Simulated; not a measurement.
# Cd2Ge2Li4, r2SCAN: a self-consistent calculation at fixed positions

Program: an electronic-structure code (development build), plane waves with its own PAW datasets. The cell is a crystal's, with a point defect. It was generated, and needn't be a real material.

## Input

Lengths are in Å, energies in eV and positions fractional. Keys for the starting density, mixing and convergence are left out.

```yaml
crystal:
  lattice:
    - [-3.162141, 0.037482, 3.21937]
    - [3.202235, -0.039737, 3.259464]
    - [-0.077219, 6.349979, -0.002255]
  atoms:
    - { symbol: Cd, position: [0.966518, 0.482109, 0.7367] }
    - { symbol: Cd, position: [0.570605, 0.025404, 0.234416] }
    - { symbol: Ge, position: [0.016017, 0.997083, 0.500174] }
    - { symbol: Li, position: [0.447081, 0.492824, 0.04281] }
    - { symbol: Li, position: [0.986795, 0.997393, 0.002423] }
    - { symbol: Ge, position: [0.511399, 0.473675, 0.522881] }
    - { symbol: Li, position: [0.032209, 0.472713, 0.25689] }
    - { symbol: Li, position: [0.508953, 0.034851, 0.790535] }
kpoints:
  mp_grid: { grid: [4, 4, 3], shift: [0.0, 0.0, 0.5] }
magnetization:
  spin_polarized: false
scf:
  occupations: { method: fermi_dirac }
  lower_state_search: "off"
hamiltonian:
  pseudopotentials: { kind: paw }
  xc: r2scan
basis:
  ecutwfc: 500
```

## Result

- Free energy: -25962.9896 eV per cell, -3245.3737 eV per atom (its zero depends on the PAW datasets)
- Energy extrapolated to zero smearing: -25962.9596 eV per cell
- Valence electrons: 80
- k-points at the start of the run: 26
- Spin: not polarised

Electrons near each atom are the smooth valence density's integral over a sphere (radii in Å: Cd 1.40, Ge 1.40, Li 1.40). The spheres may overlap, only waves up to 11 Å⁻¹ are summed, and the values aren't ionic charges.

| Atom | Electrons |
|---|---|
| Cd 1 | 18.95 |
| Cd 2 | 18.93 |
| Ge 3 | 12.90 |
| Li 4 | 2.76 |
| Li 5 | 2.87 |
| Ge 6 | 12.95 |
| Li 7 | 2.73 |
| Li 8 | 2.72 |

Long-wave Fourier components of the smooth valence density, as the integral over the cell of the density times exp(-iG·r), in electrons:

| h k l | d, Å | Re | Im |
|---|---|---|---|
| 0 0 1 | 6.349 | -19.3 | 1.04 |
| 0 1 0 | 4.568 | 0.04 | -7.17 |
| 1 0 0 | 4.511 | 1.26 | 9.35 |
| 0 1 -1 | 3.740 | 3.58 | 28.5 |
| 1 0 1 | 3.707 | -0.57 | 23.8 |
| 0 1 1 | 3.677 | 2.78 | -25.7 |
| 1 0 -1 | 3.648 | -5.59 | -23.0 |
| 1 1 0 | 3.239 | -5.00 | 5.15 |
| 1 -1 0 | 3.181 | -7.60 | 0.06 |
| 0 0 2 | 3.174 | -7.79 | -7.86 |
| 1 1 -1 | 2.886 | -27.0 | 2.58 |
| 1 1 1 | 2.885 | -4.66 | 1.27 |
| 1 -1 1 | 2.872 | -9.29 | 4.59 |
| 1 -1 -1 | 2.817 | -21.6 | 3.95 |

This state isn't known to be the ground state.
